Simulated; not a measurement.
# Se3OBr, PBE: a self-consistent calculation at fixed positions

Program: an electronic-structure code (development build), plane waves with its own PAW datasets. The cell is a known structure type with other elements put in, at an estimated volume. It was generated, and needn't be a real material.

## Input

Lengths are in Å, energies in eV and positions fractional. Keys for the starting density, mixing and convergence are left out.

```yaml
crystal:
  lattice:
    - [4.714136, 0.0, 0.0]
    - [0.0, 4.714136, 0.0]
    - [0.0, 0.0, 4.714136]
  atoms:
    - { symbol: Se, position: [0.5, 0.0, 0.5] }
    - { symbol: Se, position: [0.0, 0.5, 0.5] }
    - { symbol: Se, position: [0.5, 0.5, 0.0] }
    - { symbol: O, position: [0.5, 0.5, 0.5] }
    - { symbol: Br, position: [0.0, 0.0, 0.0] }
kpoints:
  mp_grid: { grid: [4, 4, 4], shift: [0.0, 0.0, 0.0] }
magnetization:
  spin_polarized: false
scf:
  occupations: { method: fermi_dirac }
  lower_state_search: "off"
hamiltonian:
  pseudopotentials: { kind: paw }
  xc: pbe
basis:
  ecutwfc: 420
```

## Result

- Free energy: -19751.8495 eV per cell, -3950.3699 eV per atom (its zero depends on the PAW datasets)
- Energy extrapolated to zero smearing: -19751.7726 eV per cell
- Valence electrons: 61
- k-points at the start of the run: 10
- Spin: not polarised

Electrons near each atom are the smooth valence density's integral over a sphere (radii in Å: Se 1.40, O 0.95, Br 1.40). The spheres may overlap, only waves up to 11 Å⁻¹ are summed, and the values aren't ionic charges.

| Atom | Electrons |
|---|---|
| Se 1 | 14.56 |
| Se 2 | 14.56 |
| Se 3 | 14.56 |
| O 4 | 5.39 |
| Br 5 | 5.86 |

Long-wave Fourier components of the smooth valence density, as its integral over the cell times exp(-iG·r), in electrons:

| h k l | d, Å | Re | Im |
|---|---|---|---|
| 0 0 1 | 4.714 | -13.6 | 0.00 |
| 0 1 0 | 4.714 | -13.6 | 0.00 |
| 1 0 0 | 4.714 | -13.6 | 0.00 |
| 0 1 1 | 3.333 | -3.61 | 0.00 |
| 0 1 -1 | 3.333 | -3.61 | 0.00 |
| 1 0 1 | 3.333 | -3.61 | 0.00 |
| 1 0 -1 | 3.333 | -3.61 | 0.00 |
| 1 1 0 | 3.333 | -3.61 | 0.00 |
| 1 -1 0 | 3.333 | -3.61 | 0.00 |
| 1 1 1 | 2.722 | 28.4 | 0.00 |
| 1 1 -1 | 2.722 | 28.4 | 0.00 |
| 1 -1 1 | 2.722 | 28.4 | 0.00 |
| 1 -1 -1 | 2.722 | 28.4 | 0.00 |
| 0 0 2 | 2.357 | 32.1 | 0.00 |

This state isn't known to be the ground state.
